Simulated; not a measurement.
# Sr2MgO6W, a composed functional: a self-consistent calculation at fixed positions

Program: an electronic-structure code (development build), plane waves with its own PAW datasets. The cell is a crystal's, with a point defect. It was generated, and needn't be a real material.

## Input

Lengths are in Å, energies in eV and positions fractional. Keys for the starting density, mixing and convergence are left out.

```yaml
crystal:
  lattice:
    - [-0.06602, 5.560211, -0.047828]
    - [5.421966, -0.06602, -0.004916]
    - [2.681783, 2.784164, -4.322897]
  atoms:
    - { symbol: Sr, position: [0.748344, 0.265163, 0.490507] }
    - { symbol: Sr, position: [0.249183, 0.745514, 0.505584] }
    - { symbol: Mg, position: [0.003231, 0.991757, 0.000474] }
    - { symbol: O, position: [0.27129, 0.282227, 0.44834] }
    - { symbol: O, position: [0.730383, 0.720892, 0.55075] }
    - { symbol: W, position: [0.513772, 0.507782, 0.990779] }
    - { symbol: O, position: [0.220547, 0.298335, 0.993199] }
    - { symbol: O, position: [0.292573, 0.787486, 0.00954] }
    - { symbol: O, position: [0.794069, 0.715991, 0.992329] }
    - { symbol: O, position: [0.700699, 0.217315, 0.001281] }
kpoints:
  mp_grid: { grid: [4, 4, 4], shift: [0.5, 0.0, 0.5] }
magnetization:
  spin_polarized: false
scf:
  occupations: { method: fermi_dirac }
  lower_state_search: "off"
hamiltonian:
  pseudopotentials: { kind: paw }
  xc: { exchange: { slater: 0.87, rpw86: 0.13 }, correlation: vwn5 }
basis:
  ecutwfc: 420
```

## Result

- Free energy: -22393.5557 eV per cell, -2239.3556 eV per atom (its zero depends on the PAW datasets)
- Energy extrapolated to zero smearing: -22393.5557 eV per cell
- Valence electrons: 80
- k-points at the start of the run: 32
- Spin: not polarised

Electrons near each atom are the smooth valence density's integral over a sphere (radii in Å: Sr 1.40, Mg 1.40, O 0.95, W 1.40). The spheres may overlap, only waves up to 11 Å⁻¹ are summed, and the values aren't ionic charges.

| Atom | Electrons |
|---|---|
| Sr 1 | 8.02 |
| Sr 2 | 8.03 |
| Mg 3 | 9.81 |
| O 4 | 5.69 |
| O 5 | 5.73 |
| W 6 | 13.46 |
| O 7 | 5.72 |
| O 8 | 5.71 |
| O 9 | 5.77 |
| O 10 | 5.73 |

Long-wave Fourier components of the smooth valence density, as its integral over the cell times exp(-iG·r), in electrons:

| h k l | d, Å | Re | Im |
|---|---|---|---|
| 1 0 1 | 4.704 | -4.14 | 0.14 |
| 1 0 0 | 4.631 | -3.76 | 0.43 |
| 0 1 1 | 4.589 | -3.10 | 0.22 |
| 0 1 0 | 4.580 | -5.04 | 1.03 |
| 0 0 1 | 4.296 | 16.1 | 0.47 |
| 1 -1 0 | 3.928 | 13.9 | -1.75 |
| 1 1 1 | 3.835 | 13.6 | -0.22 |
| 1 -1 1 | 2.915 | 13.5 | 0.36 |
| 1 -1 -1 | 2.884 | 13.0 | -1.89 |
| 1 1 2 | 2.880 | 12.8 | -0.35 |
| 1 1 0 | 2.842 | 12.8 | 0.06 |
| 2 0 1 | 2.779 | 15.6 | -0.59 |
| 0 2 1 | 2.710 | 14.8 | 0.68 |
| 1 0 2 | 2.564 | 3.14 | -0.17 |

This state isn't known to be the ground state.
